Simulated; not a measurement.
# GeAg2S4Cr, r2SCAN: a self-consistent calculation at fixed positions

Program: an electronic-structure code (development build), plane waves with its own PAW datasets. The cell is a known structure type with other elements put in, at an estimated volume. It was generated, and needn't be a real material.

## Input

Lengths are in Å, energies in eV and positions fractional. Keys for the starting density, mixing and convergence are left out.

```yaml
crystal:
  lattice:
    - [-3.226715, 3.226715, 3.788602]
    - [3.226715, -3.226715, 3.788602]
    - [3.226715, 3.226715, -3.788602]
  atoms:
    - { symbol: Ge, position: [0.5, 0.5, 0.0] }
    - { symbol: Ag, position: [0.75, 0.25, 0.5] }
    - { symbol: Ag, position: [0.25, 0.75, 0.5] }
    - { symbol: S, position: [0.5323, 0.5323, 0.3766] }
    - { symbol: S, position: [0.4677, 0.8443, 0.0] }
    - { symbol: S, position: [0.1557, 0.1557, 0.6234] }
    - { symbol: S, position: [0.8443, 0.4677, 0.0] }
    - { symbol: Cr, position: [0.0, 0.0, 0.0] }
kpoints:
  mp_grid: { grid: [4, 4, 4], shift: [0.0, 0.0, 0.0] }
magnetization:
  spin_polarized: false
scf:
  occupations: { method: methfessel_paxton, width: 0.0134 }
  lower_state_search: "off"
hamiltonian:
  pseudopotentials: { kind: paw }
  xc: r2scan
basis:
  ecutwfc: 500
```

## Result

- Free energy: -26513.5770 eV per cell, -3314.1971 eV per atom (its zero depends on the PAW datasets)
- Energy extrapolated to zero smearing: -26513.5770 eV per cell
- Valence electrons: 90
- k-points at the start of the run: 13
- Spin: not polarised

Electrons near each atom are the smooth valence density's integral over a sphere (radii in Å: Ge 1.40, Ag 1.40, S 1.32, Cr 1.40). The spheres may overlap, only waves up to 11 Å⁻¹ are summed, and the values aren't ionic charges.

| Atom | Electrons |
|---|---|
| Ge 1 | 14.08 |
| Ag 2 | 18.23 |
| Ag 3 | 18.23 |
| S 4 | 5.58 |
| S 5 | 5.58 |
| S 6 | 5.58 |
| S 7 | 5.58 |
| Cr 8 | 12.45 |

Long-wave Fourier components of the smooth valence density, as its integral over the cell times exp(-iG·r), in electrons:

| h k l | d, Å | Re | Im |
|---|---|---|---|
| 0 1 0 | 4.913 | -3.91 | 0.00 |
| 0 1 -1 | 4.913 | -3.91 | 0.00 |
| 1 0 0 | 4.913 | -3.91 | 0.00 |
| 1 0 -1 | 4.913 | -3.91 | 0.00 |
| 1 -1 0 | 4.563 | -6.19 | 0.00 |
| 0 0 1 | 4.563 | -6.19 | 0.00 |
| 1 1 -1 | 3.789 | -13.2 | 0.00 |
| 1 -1 -1 | 3.227 | 37.8 | 0.00 |
| 1 -1 1 | 3.227 | 37.8 | 0.00 |
| 0 2 -1 | 2.915 | 42.7 | 7.96 |
| 1 1 0 | 2.915 | 42.7 | -7.96 |
| 2 0 -1 | 2.915 | 42.7 | 7.96 |
| 1 1 -2 | 2.915 | 42.7 | -7.96 |
| 0 1 1 | 2.697 | 0.92 | 4.75 |

This state isn't known to be the ground state.
